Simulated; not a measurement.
# Pb5Li5Bi, PBE: a self-consistent calculation at fixed positions

Program: an electronic-structure code (development build), plane waves with its own PAW datasets. The cell is disordered. It was generated, and needn't be a real material.

## Input

Lengths are in Å, energies in eV and positions fractional. Keys for the starting density, mixing and convergence are left out.

```yaml
crystal:
  lattice:
    - [6.11855, -0.329195, 0.56454]
    - [-1.715547, 6.202117, 1.326304]
    - [-1.377172, -0.418746, 5.958192]
  atoms:
    - { symbol: Pb, position: [0.558348, 0.893048, 0.414903] }
    - { symbol: Pb, position: [0.038122, 0.874119, 0.173102] }
    - { symbol: Li, position: [0.795682, 0.5031, 0.425776] }
    - { symbol: Bi, position: [0.795529, 0.686621, 0.79453] }
    - { symbol: Li, position: [0.547519, 0.33931, 0.079868] }
    - { symbol: Pb, position: [0.151483, 0.26671, 0.808698] }
    - { symbol: Li, position: [0.385337, 0.788808, 0.995326] }
    - { symbol: Li, position: [0.195526, 0.940849, 0.604891] }
    - { symbol: Pb, position: [0.330913, 0.457387, 0.38085] }
    - { symbol: Pb, position: [0.663156, 0.15368, 0.760715] }
    - { symbol: Li, position: [0.913661, 0.21966, 0.246529] }
kpoints:
  mp_grid: { grid: [3, 3, 3], shift: [0.5, 0.5, 0.0] }
magnetization:
  spin_polarized: false
scf:
  occupations: { method: fermi_dirac }
  lower_state_search: "off"
hamiltonian:
  pseudopotentials: { kind: paw }
  xc: pbe
basis:
  ecutwfc: 420
```

## Result

- Free energy: -72950.8067 eV per cell, -6631.8915 eV per atom (its zero depends on the PAW datasets)
- Energy extrapolated to zero smearing: -72950.7474 eV per cell
- Valence electrons: 100
- k-points at the start of the run: 14
- Spin: not polarised

Electrons near each atom are the smooth valence density's integral over a sphere (radii in Å: Pb 1.40, Li 1.40, Bi 1.40). The spheres may overlap, only waves up to 11 Å⁻¹ are summed, and the values aren't ionic charges.

| Atom | Electrons |
|---|---|
| Pb 1 | 12.23 |
| Pb 2 | 12.16 |
| Li 3 | 2.82 |
| Bi 4 | 12.98 |
| Li 5 | 2.82 |
| Pb 6 | 12.15 |
| Li 7 | 2.71 |
| Li 8 | 2.81 |
| Pb 9 | 12.19 |
| Pb 10 | 12.19 |
| Li 11 | 2.79 |

Long-wave Fourier components of the smooth valence density, as its integral over the cell times exp(-iG·r), in electrons:

| h k l | d, Å | Re | Im |
|---|---|---|---|
| 0 1 0 | 6.203 | 6.29 | 1.59 |
| 0 0 1 | 5.998 | -4.21 | 7.03 |
| 1 0 0 | 5.867 | -1.59 | 4.06 |
| 1 -1 0 | 5.001 | 11.2 | 4.92 |
| 0 1 1 | 4.706 | 15.2 | -2.45 |
| 1 0 -1 | 4.373 | 27.7 | -0.28 |
| 1 -1 -1 | 4.280 | 2.36 | -11.8 |
| 1 0 1 | 4.036 | 0.73 | 3.25 |
| 0 1 -1 | 4.003 | -9.35 | -1.21 |
| 1 1 0 | 3.777 | -8.09 | 8.26 |
| 1 -1 1 | 3.515 | 6.99 | -12.1 |
| 1 1 1 | 3.265 | 9.91 | -16.7 |
| 1 1 -1 | 3.131 | 0.96 | 14.6 |
| 1 -2 0 | 3.118 | -25.7 | -5.55 |

This state isn't known to be the ground state.
